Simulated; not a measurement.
# Fe2Cl6K2, PBEsol: a self-consistent calculation at fixed positions

Program: an electronic-structure code (development build), plane waves with its own PAW datasets. The cell is a known structure type with other elements put in, at an estimated volume. It was generated, and needn't be a real material.

## Input

Lengths are in Å, energies in eV and positions fractional. Keys for the starting density, mixing and convergence are left out.

```yaml
crystal:
  lattice:
    - [7.72859, 0.0, 0.0]
    - [0.0, 6.715591, 0.0]
    - [-1.578759, 0.0, 5.384983]
  atoms:
    - { symbol: Fe, position: [0.1205, 0.25, 0.0738] }
    - { symbol: Fe, position: [0.8795, 0.75, 0.9262] }
    - { symbol: Cl, position: [0.1256, 0.25, 0.6761] }
    - { symbol: Cl, position: [0.8744, 0.75, 0.3239] }
    - { symbol: Cl, position: [0.3233, 0.0062, 0.1878] }
    - { symbol: Cl, position: [0.6767, 0.5062, 0.8122] }
    - { symbol: Cl, position: [0.6767, 0.9938, 0.8122] }
    - { symbol: Cl, position: [0.3233, 0.4938, 0.1878] }
    - { symbol: K, position: [0.7057, 0.25, 0.3257] }
    - { symbol: K, position: [0.2943, 0.75, 0.6743] }
kpoints:
  mp_grid: { grid: [3, 3, 4], shift: [0.0, 0.5, 0.5] }
magnetization:
  spin_polarized: false
scf:
  occupations: { method: fermi_dirac, width: 0.0659 }
  lower_state_search: "off"
hamiltonian:
  pseudopotentials: { kind: paw }
  xc: pbesol
basis:
  ecutwfc: 420
```

## Result

- Free energy: -18300.3612 eV per cell, -1830.0361 eV per atom (its zero depends on the PAW datasets)
- Energy extrapolated to zero smearing: -18300.2135 eV per cell
- Valence electrons: 92
- k-points at the start of the run: 12
- Spin: not polarised

Electrons near each atom are the smooth valence density's integral over a sphere (radii in Å: Fe 1.40, Cl 1.28, K 1.40). The spheres may overlap, only waves up to 11 Å⁻¹ are summed, and the values aren't ionic charges.

| Atom | Electrons |
|---|---|
| Fe 1 | 15.48 |
| Fe 2 | 15.48 |
| Cl 3 | 6.18 |
| Cl 4 | 6.18 |
| Cl 5 | 6.19 |
| Cl 6 | 6.19 |
| Cl 7 | 6.19 |
| Cl 8 | 6.19 |
| K 9 | 7.80 |
| K 10 | 7.80 |

Long-wave Fourier components of the smooth valence density, as its integral over the cell times exp(-iG·r), in electrons:

| h k l | d, Å | Re | Im |
|---|---|---|---|
| 1 0 0 | 7.416 | 14.9 | 0.00 |
| 0 0 1 | 5.385 | 22.2 | 0.00 |
| 1 0 -1 | 5.091 | 20.4 | 0.00 |
| 1 1 0 | 4.978 | -14.3 | 0.00 |
| 1 -1 0 | 4.978 | 14.3 | 0.00 |
| 0 1 1 | 4.201 | -14.8 | 0.00 |
| 0 1 -1 | 4.201 | 14.8 | 0.00 |
| 1 1 -1 | 4.057 | -19.9 | 0.00 |
| 1 -1 -1 | 4.057 | 19.9 | 0.00 |
| 1 0 1 | 3.870 | 4.95 | 0.00 |
| 2 0 0 | 3.708 | -19.9 | 0.00 |
| 2 0 -1 | 3.557 | -2.36 | 0.00 |
| 0 2 0 | 3.358 | -27.0 | 0.00 |
| 1 1 1 | 3.353 | -17.0 | 0.00 |

This state isn't known to be the ground state.
